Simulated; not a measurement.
# FeCF3, PBE +U: a self-consistent calculation at fixed positions

Program: an electronic-structure code (development build), plane waves with its own PAW datasets. The cell is a known structure type with other elements put in, then strained and with its atoms displaced. It was generated, and needn't be a real material.

## Input

Lengths are in Å, energies in eV and positions fractional. Keys for the starting density, mixing and convergence are left out.

```yaml
crystal:
  lattice:
    - [3.598015, -0.018944, 0.050174]
    - [-0.018944, 3.49943, 0.057589]
    - [0.050174, 0.057589, 3.557775]
  atoms:
    - { symbol: Fe, position: [0.988191, 0.980862, 0.989058], spin: 4.0 }
    - { symbol: C, position: [0.50973, 0.518738, 0.504147] }
    - { symbol: F, position: [0.523266, 0.045921, 0.044946] }
    - { symbol: F, position: [0.994262, 0.516754, 0.004911] }
    - { symbol: F, position: [0.937893, 0.004414, 0.502082] }
kpoints:
  mp_grid: { grid: [5, 5, 5], shift: [0.5, 0.5, 0.0] }
magnetization:
  spin_polarized: true
scf:
  occupations: { method: fermi_dirac, width: 0.0151 }
hamiltonian:
  pseudopotentials: { kind: paw }
  xc: pbe
  hubbard:
    projectors: all-electron-ortho-atomic
    sites:
      - { species: Fe, l: d, u_eff: 1.73 }
      - { species: F, l: p, u_eff: 0.0 }
    v: [{ species: [Fe, F], l: [d, p], v: 0.49, r_cut: 1.949 }]
basis:
  ecutwfc: 420
```

## Result

- Free energy: -7144.7461 eV per cell, -1428.9492 eV per atom (its zero depends on the PAW datasets)
- Energy extrapolated to zero smearing: -7144.7450 eV per cell
- Valence electrons: 41
- k-points at the start of the run: 63
- Spin: collinear
- Total spin moment of the cell: about -1.0 μB

Electrons near each atom are the smooth valence density's integral over a sphere (radii in Å: Fe 1.40, C 1.06, F 0.96). The spheres may overlap, only waves up to 11 Å⁻¹ are summed, and the values aren't ionic charges. The spin moments are the program's own, from other spheres that don't overlap.

| Atom | Electrons | Spin moment, μB |
|---|---|---|
| Fe 1 | 18.63 | 0.39 |
| C 2 | 2.96 | -1.14 |
| F 3 | 6.81 | 0.01 |
| F 4 | 6.89 | 0.04 |
| F 5 | 6.82 | 0.01 |

Long-wave Fourier components of the smooth valence density, as its integral over the cell times exp(-iG·r), in electrons:

| h k l | d, Å | Re | Im |
|---|---|---|---|
| 1 0 0 | 3.597 | 15.2 | 4.35 |
| 0 0 1 | 3.555 | 15.3 | -0.81 |
| 0 1 0 | 3.498 | 15.2 | 0.57 |
| 1 0 1 | 2.565 | 7.70 | 1.61 |
| 0 1 1 | 2.535 | 6.11 | -0.09 |
| 1 -1 0 | 2.522 | 6.65 | 0.24 |
| 1 1 0 | 2.494 | 6.88 | 5.78 |
| 1 0 -1 | 2.494 | 7.32 | -2.21 |
| 0 1 -1 | 2.453 | 6.81 | 0.77 |
| 1 1 1 | 2.084 | -3.85 | 4.30 |
| 1 -1 -1 | 2.061 | -3.98 | -5.24 |
| 1 -1 1 | 2.053 | -4.28 | -1.32 |
| 1 1 -1 | 2.001 | -4.31 | 0.55 |
| 2 0 0 | 1.798 | 17.6 | 2.72 |

This state isn't known to be the ground state.
